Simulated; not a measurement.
# Zn2Fe4O8, PBE +U: a self-consistent calculation at fixed positions

Program: an electronic-structure code (development build), plane waves with its own PAW datasets. The cell is strained, with displaced atoms. It was generated, and needn't be a real material.

## Input

Lengths are in Å, energies in eV and positions fractional. Keys for the starting density, mixing and convergence are left out.

```yaml
crystal:
  lattice:
    - [-0.008034, 4.142984, 4.289252]
    - [4.130853, 0.046811, 4.234407]
    - [4.199169, 4.156454, -0.021504]
  atoms:
    - { symbol: Zn, position: [0.012969, 0.994887, 0.991128] }
    - { symbol: Zn, position: [0.259439, 0.242859, 0.252378] }
    - { symbol: Fe, position: [0.6364, 0.607423, 0.634476] }
    - { symbol: Fe, position: [0.128511, 0.64232, 0.610698] }
    - { symbol: Fe, position: [0.609635, 0.61836, 0.129033] }
    - { symbol: Fe, position: [0.619761, 0.132458, 0.626765] }
    - { symbol: O, position: [0.380024, 0.372246, 0.380891] }
    - { symbol: O, position: [0.380524, 0.858121, 0.889635] }
    - { symbol: O, position: [0.384731, 0.380818, 0.86025] }
    - { symbol: O, position: [0.870359, 0.380899, 0.872386] }
    - { symbol: O, position: [0.856344, 0.367328, 0.378146] }
    - { symbol: O, position: [0.881012, 0.866083, 0.868637] }
    - { symbol: O, position: [0.391047, 0.856033, 0.375742] }
    - { symbol: O, position: [0.878473, 0.857103, 0.394732] }
kpoints:
  mp_grid: { grid: [4, 4, 4], shift: [0.0, 0.0, 0.5] }
magnetization:
  spin_polarized: true
scf:
  occupations: { method: fermi_dirac }
hamiltonian:
  pseudopotentials: { kind: paw }
  xc: pbe
  hubbard:
    projectors: all-electron-ortho-atomic
    sites: [{ species: Fe, l: d, u_eff: 6.83 }]
basis:
  ecutwfc: 420
```

## Result

- Free energy: -29086.1490 eV per cell, -2077.5821 eV per atom (its zero depends on the PAW datasets)
- Energy extrapolated to zero smearing: -29086.1490 eV per cell
- Valence electrons: 136
- k-points at the start of the run: 32
- Spin: collinear
- Total spin moment of the cell: about 10.0 μB

Electrons near each atom are the smooth valence density's integral over a sphere (radii in Å: Zn 1.40, Fe 1.40, O 0.95). The spheres may overlap, only waves up to 11 Å⁻¹ are summed, and the values aren't ionic charges. The spin moments are the program's own, from other spheres that don't overlap.

| Atom | Electrons | Spin moment, μB |
|---|---|---|
| Zn 1 | 12.56 | 0.02 |
| Zn 2 | 12.32 | 0.02 |
| Fe 3 | 15.60 | 3.93 |
| Fe 4 | 15.65 | 3.91 |
| Fe 5 | 15.69 | -3.91 |
| Fe 6 | 15.59 | 3.96 |
| O 7 | 5.78 | 0.08 |
| O 8 | 5.79 | 0.04 |
| O 9 | 5.75 | 0.27 |
| O 10 | 5.76 | 0.09 |
| O 11 | 5.74 | 0.12 |
| O 12 | 5.73 | 0.13 |
| O 13 | 5.77 | 0.08 |
| O 14 | 5.74 | 0.28 |

Long-wave Fourier components of the smooth valence density, as the integral over the cell of the density times exp(-iG·r), in electrons:

| h k l | d, Å | Re | Im |
|---|---|---|---|
| 0 0 1 | 4.875 | -10.4 | 9.98 |
| 1 0 0 | 4.853 | -11.4 | 8.54 |
| 1 1 1 | 4.843 | -9.09 | -10.7 |
| 0 1 0 | 4.771 | -10.8 | 9.74 |
| 1 1 0 | 4.272 | 5.48 | -0.28 |
| 0 1 1 | 4.168 | 1.02 | 0.57 |
| 1 0 1 | 4.126 | -3.23 | 0.60 |
| 1 0 -1 | 3.011 | 16.9 | -2.64 |
| 2 1 1 | 2.980 | 16.6 | 1.33 |
| 1 2 1 | 2.957 | 16.4 | 0.90 |
| 0 1 -1 | 2.956 | 16.4 | 0.37 |
| 1 1 2 | 2.954 | 16.7 | 0.69 |
| 1 -1 0 | 2.911 | 16.4 | -5.35 |
| 2 1 0 | 2.577 | 22.2 | 21.4 |

This state isn't known to be the ground state.
